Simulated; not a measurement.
# Cs2H2Cl6, PBE: a self-consistent calculation at fixed positions

Program: an electronic-structure code (development build), plane waves with its own PAW datasets. The cell is a known structure type with other elements put in, then strained and with its atoms displaced. It was generated, and needn't be a real material.

## Input

Lengths are in Å, energies in eV and positions fractional. Keys for the starting density, mixing and convergence are left out.

```yaml
crystal:
  lattice:
    - [3.433471, 5.969225, -0.079951]
    - [-3.533435, 6.026939, -0.008722]
    - [-0.061099, -0.043914, 5.994532]
  atoms:
    - { symbol: Cs, position: [0.303582, 0.347686, 0.724649] }
    - { symbol: Cs, position: [0.638192, 0.677718, 0.259532] }
    - { symbol: H, position: [0.989887, 0.98891, 0.013369] }
    - { symbol: H, position: [0.996043, 0.014319, 0.519153] }
    - { symbol: Cl, position: [0.161823, 0.684283, 0.282915] }
    - { symbol: Cl, position: [0.326958, 0.832056, 0.763826] }
    - { symbol: Cl, position: [0.169294, 0.135514, 0.2803] }
    - { symbol: Cl, position: [0.850012, 0.337139, 0.787934] }
    - { symbol: Cl, position: [0.714772, 0.164062, 0.294784] }
    - { symbol: Cl, position: [0.838667, 0.856318, 0.770351] }
kpoints:
  mp_grid: { grid: [3, 3, 3], shift: [0.5, 0.5, 0.0] }
magnetization:
  spin_polarized: false
scf:
  occupations: { method: fermi_dirac }
  lower_state_search: "off"
hamiltonian:
  pseudopotentials: { kind: paw }
  xc: pbe
basis:
  ecutwfc: 420
```

## Result

- Free energy: -17853.6879 eV per cell, -1785.3688 eV per atom (its zero depends on the PAW datasets)
- Energy extrapolated to zero smearing: -17853.4768 eV per cell
- Valence electrons: 62
- k-points at the start of the run: 14
- Spin: not polarised

Electrons near each atom are the smooth valence density's integral over a sphere (radii in Å: Cs 1.40, H 0.66, Cl 1.28). The spheres may overlap, only waves up to 11 Å⁻¹ are summed, and the values aren't ionic charges.

| Atom | Electrons |
|---|---|
| Cs 1 | 6.70 |
| Cs 2 | 6.70 |
| H 3 | 0.32 |
| H 4 | 0.33 |
| Cl 5 | 6.06 |
| Cl 6 | 6.04 |
| Cl 7 | 6.05 |
| Cl 8 | 6.05 |
| Cl 9 | 6.04 |
| Cl 10 | 6.04 |

Long-wave Fourier components of the smooth valence density, as its integral over the cell times exp(-iG·r), in electrons:

| h k l | d, Å | Re | Im |
|---|---|---|---|
| 0 1 0 | 6.068 | 2.93 | 1.18 |
| 1 1 0 | 5.997 | 4.23 | -2.13 |
| 0 0 1 | 5.993 | -2.74 | 0.22 |
| 1 0 0 | 5.980 | 3.72 | -0.99 |
| 1 0 -1 | 4.287 | -0.42 | 1.15 |
| 0 1 1 | 4.286 | 0.93 | -0.03 |
| 1 1 -1 | 4.271 | 1.68 | 0.52 |
| 0 1 -1 | 4.242 | -1.56 | 2.68 |
| 1 1 1 | 4.208 | -2.05 | -4.51 |
| 1 0 1 | 4.181 | 1.55 | 2.85 |
| 1 2 0 | 3.493 | 0.81 | 0.58 |
| 1 -1 0 | 3.482 | 0.23 | 2.60 |
| 2 1 0 | 3.442 | 0.78 | 3.24 |
| 1 -1 -1 | 3.038 | 0.44 | 0.08 |

This state isn't known to be the ground state.
